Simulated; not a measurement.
# LaH2, r2SCAN: a self-consistent calculation at fixed positions

Program: an electronic-structure code (development build), plane waves with its own PAW datasets. The cell matches entry 1538924 of the Crystallography Open Database, at 1.021 times its volume per atom.

## Input

Lengths are in Å, energies in eV and positions fractional. Keys for the starting density, mixing and convergence are left out.

```yaml
crystal:
  lattice:
    - [0.0, 2.842502, 2.842502]
    - [2.842502, 0.0, 2.842502]
    - [2.842502, 2.842502, 0.0]
  atoms:
    - { symbol: La, position: [0.0, 0.0, 0.0] }
    - { symbol: H, position: [0.25, 0.25, 0.25] }
    - { symbol: H, position: [0.75, 0.75, 0.75] }
kpoints:
  mp_grid: { grid: [6, 6, 6], shift: [0.0, 0.0, 0.0] }
magnetization:
  spin_polarized: false
scf:
  occupations: { method: fermi_dirac }
  lower_state_search: "off"
hamiltonian:
  pseudopotentials: { kind: paw }
  xc: r2scan
basis:
  ecutwfc: 500
```

## Result

- Free energy: -6298.7979 eV per cell, -2099.5993 eV per atom (its zero depends on the PAW datasets)
- Energy extrapolated to zero smearing: -6298.7867 eV per cell
- Valence electrons: 13
- k-points at the start of the run: 16
- Spin: not polarised

Electrons near each atom are the smooth valence density's integral over a sphere (radii in Å: La 1.40, H 0.66). The spheres may overlap, only waves up to 11 Å⁻¹ are summed, and the values aren't ionic charges.

| Atom | Electrons |
|---|---|
| La 1 | 8.14 |
| H 2 | 0.68 |
| H 3 | 0.68 |

Long-wave Fourier components of the smooth valence density, as its integral over the cell times exp(-iG·r), in electrons:

| h k l | d, Å | Re | Im |
|---|---|---|---|
| 0 0 1 | 3.282 | 4.54 | 0.00 |
| 0 1 0 | 3.282 | 4.54 | 0.00 |
| 1 0 0 | 3.282 | 4.54 | 0.00 |
| 1 1 1 | 3.282 | 4.54 | 0.00 |
| 0 1 1 | 2.842 | 2.15 | 0.00 |
| 1 0 1 | 2.842 | 2.15 | 0.00 |
| 1 1 0 | 2.842 | 2.15 | 0.00 |
| 0 1 -1 | 2.010 | 2.47 | 0.00 |
| 1 0 -1 | 2.010 | 2.47 | 0.00 |
| 1 1 2 | 2.010 | 2.47 | 0.00 |
| 1 -1 0 | 2.010 | 2.47 | 0.00 |
| 1 2 1 | 2.010 | 2.47 | 0.00 |
| 2 1 1 | 2.010 | 2.47 | 0.00 |
| 0 1 2 | 1.714 | 0.63 | 0.00 |

This state isn't known to be the ground state.
